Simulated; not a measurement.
# RuGe2, r2SCAN: a self-consistent calculation at fixed positions

Program: an electronic-structure code (development build), plane waves with its own PAW datasets. The system is an isolated atom, molecule or cluster in a periodic box.

## Input

Lengths are in Å, energies in eV and positions fractional. Keys for the starting density, mixing and convergence are left out.

```yaml
crystal:
  lattice:
    - [10.937323, 0.0, 0.0]
    - [0.0, 13.737498, 0.0]
    - [0.0, 0.0, 11.361322]
  atoms:
    - { symbol: Ru, position: [0.550067129, 0.486171259, 0.566858424], spin: 2 }
    - { symbol: Ge, position: [0.454401012, 0.358221067, 0.433141576] }
    - { symbol: Ge, position: [0.449932871, 0.641778933, 0.513181182] }
kpoints:
  mp_grid: { grid: [1, 1, 1], shift: [0.0, 0.0, 0.0] }
magnetization:
  spin_polarized: true
scf:
  occupations: { method: gaussian, width: 0.0553 }
hamiltonian:
  pseudopotentials: { kind: paw }
  xc: r2scan
basis:
  ecutwfc: 500
```

## Result

- Free energy: -14488.4370 eV per cell, -4829.4790 eV per atom (its zero depends on the PAW datasets)
- Energy extrapolated to zero smearing: -14488.4370 eV per cell
- Valence electrons: 44
- k-points at the start of the run: 1
- Spin: collinear
- Total spin moment of the cell: about 0.0 μB

Electrons near each atom are the smooth valence density's integral over a sphere (radii in Å: Ru 1.40, Ge 1.40). The spheres may overlap, only waves up to 11 Å⁻¹ are summed, and the values aren't ionic charges. The spin moments are the program's own, from other spheres that don't overlap.

| Atom | Electrons | Spin moment, μB |
|---|---|---|
| Ru 1 | 14.74 | 1.87 |
| Ge 2 | 12.50 | -0.40 |
| Ge 3 | 12.54 | -0.34 |

Long-wave Fourier components of the smooth valence density, as its integral over the cell times exp(-iG·r), in electrons:

| h k l | d, Å | Re | Im |
|---|---|---|---|
| 0 1 0 | 13.738 | -32.6 | -1.34 |
| 0 0 1 | 11.361 | -39.9 | 1.79 |
| 1 0 0 | 10.937 | -40.4 | -3.33 |
| 0 1 1 | 8.755 | 24.9 | -2.97 |
| 0 1 -1 | 8.755 | 34.0 | 3.62 |
| 1 1 0 | 8.557 | 30.6 | 1.70 |
| 1 -1 0 | 8.557 | 29.3 | -0.92 |
| 1 0 1 | 7.880 | 33.6 | 1.68 |
| 1 0 -1 | 7.880 | 39.7 | 4.88 |
| 0 2 0 | 6.869 | 8.72 | 2.44 |
| 1 1 1 | 6.835 | -21.3 | 3.60 |
| 1 1 -1 | 6.835 | -34.7 | -5.47 |
| 1 -1 1 | 6.835 | -28.0 | 1.26 |
| 1 -1 -1 | 6.835 | -24.5 | -1.63 |

This state isn't known to be the ground state.
